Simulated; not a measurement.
# O2GaRb, revPBE: a self-consistent calculation at fixed positions

Program: an electronic-structure code (development build), plane waves with its own PAW datasets. The cell is a known structure type with other elements put in, at an estimated volume, with no exact symmetry. It was generated, and needn't be a real material.

## Input

Lengths are in Å, energies in eV and positions fractional. Keys for the starting density, mixing and convergence are left out.

```yaml
crystal:
  lattice:
    - [3.41728964, -0.02358442, 0.02183102]
    - [-1.72906919, 3.01683958, 0.01400611]
    - [-1.67453341, 1.0674149, 6.36504782]
  atoms:
    - { symbol: O, position: [0.192364, 0.760942, 0.668319] }
    - { symbol: O, position: [0.824897, 0.276553, 0.336965] }
    - { symbol: Ga, position: [0.505178, 0.48, 0.509067] }
    - { symbol: Rb, position: [0.045726, 0.016647, 0.998556] }
kpoints:
  mp_grid: { grid: [6, 6, 3], shift: [0.0, 0.0, 0.5] }
magnetization:
  spin_polarized: false
scf:
  occupations: { method: fermi_dirac }
  lower_state_search: "off"
hamiltonian:
  pseudopotentials: { kind: paw }
  xc: revpbe
basis:
  ecutwfc: 420
```

## Result

- Free energy: -8196.9885 eV per cell, -2049.2471 eV per atom (its zero depends on the PAW datasets)
- Energy extrapolated to zero smearing: -8196.9884 eV per cell
- Valence electrons: 34
- k-points at the start of the run: 56
- Spin: not polarised

Electrons near each atom are the smooth valence density's integral over a sphere (radii in Å: O 0.95, Ga 1.40, Rb 1.40). The spheres may overlap, only waves up to 11 Å⁻¹ are summed, and the values aren't ionic charges.

| Atom | Electrons |
|---|---|
| O 1 | 5.55 |
| O 2 | 5.54 |
| Ga 3 | 11.72 |
| Rb 4 | 7.52 |

Long-wave Fourier components of the smooth valence density, as the integral over the cell of the density times exp(-iG·r), in electrons:

| h k l | d, Å | Re | Im |
|---|---|---|---|
| 0 0 1 | 6.367 | -10.2 | 0.80 |
| 0 0 2 | 3.183 | 8.97 | -0.80 |
| 0 1 0 | 2.960 | -5.16 | -1.48 |
| 1 -1 -1 | 2.951 | -3.35 | 0.22 |
| 1 0 0 | 2.927 | -1.31 | -1.06 |
| 0 1 1 | 2.880 | 5.36 | 1.21 |
| 1 -1 0 | 2.854 | 4.29 | -2.60 |
| 1 0 -1 | 2.805 | 3.70 | -0.58 |
| 1 0 1 | 2.534 | 15.9 | -1.95 |
| 1 -1 -2 | 2.530 | 17.4 | -0.41 |
| 0 1 -1 | 2.524 | 18.2 | 0.41 |
| 0 1 2 | 2.381 | 1.49 | -1.35 |
| 1 -1 1 | 2.357 | 0.80 | 1.46 |
| 1 0 -2 | 2.314 | -0.89 | -1.53 |

This state isn't known to be the ground state.
